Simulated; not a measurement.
# Nd2Ni2O6, PBE: a self-consistent calculation at fixed positions

Program: an electronic-structure code (development build), plane waves with its own PAW datasets. The cell is a known structure type with other elements put in, then strained and with its atoms displaced. It was generated, and needn't be a real material.

## Input

Lengths are in Å, energies in eV and positions fractional. Keys for the starting density, mixing and convergence are left out.

```yaml
crystal:
  lattice:
    - [2.763774, 1.576542, 4.444862]
    - [-2.785437, 1.605073, 4.4481]
    - [0.013877, -3.21047, 4.456874]
  atoms:
    - { symbol: Nd, position: [0.209939, 0.251258, 0.259004] }
    - { symbol: Nd, position: [0.751808, 0.755092, 0.74111] }
    - { symbol: Ni, position: [0.987512, 0.973731, 0.009954] }
    - { symbol: Ni, position: [0.516304, 0.485803, 0.496498] }
    - { symbol: O, position: [0.657642, 0.80858, 0.260635] }
    - { symbol: O, position: [0.238333, 0.715356, 0.801382] }
    - { symbol: O, position: [0.796328, 0.262932, 0.706061] }
    - { symbol: O, position: [0.298147, 0.198096, 0.761002] }
    - { symbol: O, position: [0.784316, 0.293981, 0.184755] }
    - { symbol: O, position: [0.210703, 0.752153, 0.298451] }
kpoints:
  mp_grid: { grid: [4, 4, 4], shift: [0.0, 0.5, 0.0] }
magnetization:
  spin_polarized: false
scf:
  occupations: { method: fermi_dirac }
  lower_state_search: "off"
hamiltonian:
  pseudopotentials: { kind: paw }
  xc: pbe
basis:
  ecutwfc: 420
```

## Result

- Free energy: -29747.9146 eV per cell, -2974.7915 eV per atom (its zero depends on the PAW datasets)
- Energy extrapolated to zero smearing: -29747.2997 eV per cell
- Valence electrons: 100
- k-points at the start of the run: 32
- Spin: not polarised

Electrons near each atom are the smooth valence density's integral over a sphere (radii in Å: Nd 1.40, Ni 1.38, O 0.95). The spheres may overlap, only waves up to 11 Å⁻¹ are summed, and the values aren't ionic charges.

| Atom | Electrons |
|---|---|
| Nd 1 | 11.38 |
| Nd 2 | 11.34 |
| Ni 3 | 18.36 |
| Ni 4 | 18.34 |
| O 5 | 5.64 |
| O 6 | 5.64 |
| O 7 | 5.64 |
| O 8 | 5.59 |
| O 9 | 5.63 |
| O 10 | 5.61 |

Long-wave Fourier components of the smooth valence density, as the integral over the cell of the density times exp(-iG·r), in electrons:

| h k l | d, Å | Re | Im |
|---|---|---|---|
| 0 1 0 | 4.537 | 0.75 | 1.17 |
| 0 0 1 | 4.524 | -0.32 | -1.09 |
| 1 0 0 | 4.498 | 2.38 | 2.26 |
| 1 1 1 | 4.450 | -3.06 | 2.42 |
| 1 0 1 | 3.913 | 21.8 | -2.28 |
| 0 1 1 | 3.894 | 21.9 | 1.92 |
| 1 1 0 | 3.890 | 21.6 | -1.12 |
| 0 1 -1 | 2.785 | 28.2 | 2.99 |
| 1 -1 0 | 2.775 | 26.3 | -0.88 |
| 1 0 -1 | 2.760 | 29.3 | 0.81 |
| 1 1 2 | 2.746 | 29.5 | 3.84 |
| 1 2 1 | 2.744 | 28.5 | 5.96 |
| 2 1 1 | 2.733 | 29.2 | 3.01 |
| 1 -1 1 | 2.375 | 2.90 | 0.80 |

This state isn't known to be the ground state. Spin polarisation was switched off, and a magnetic state may lie much lower.
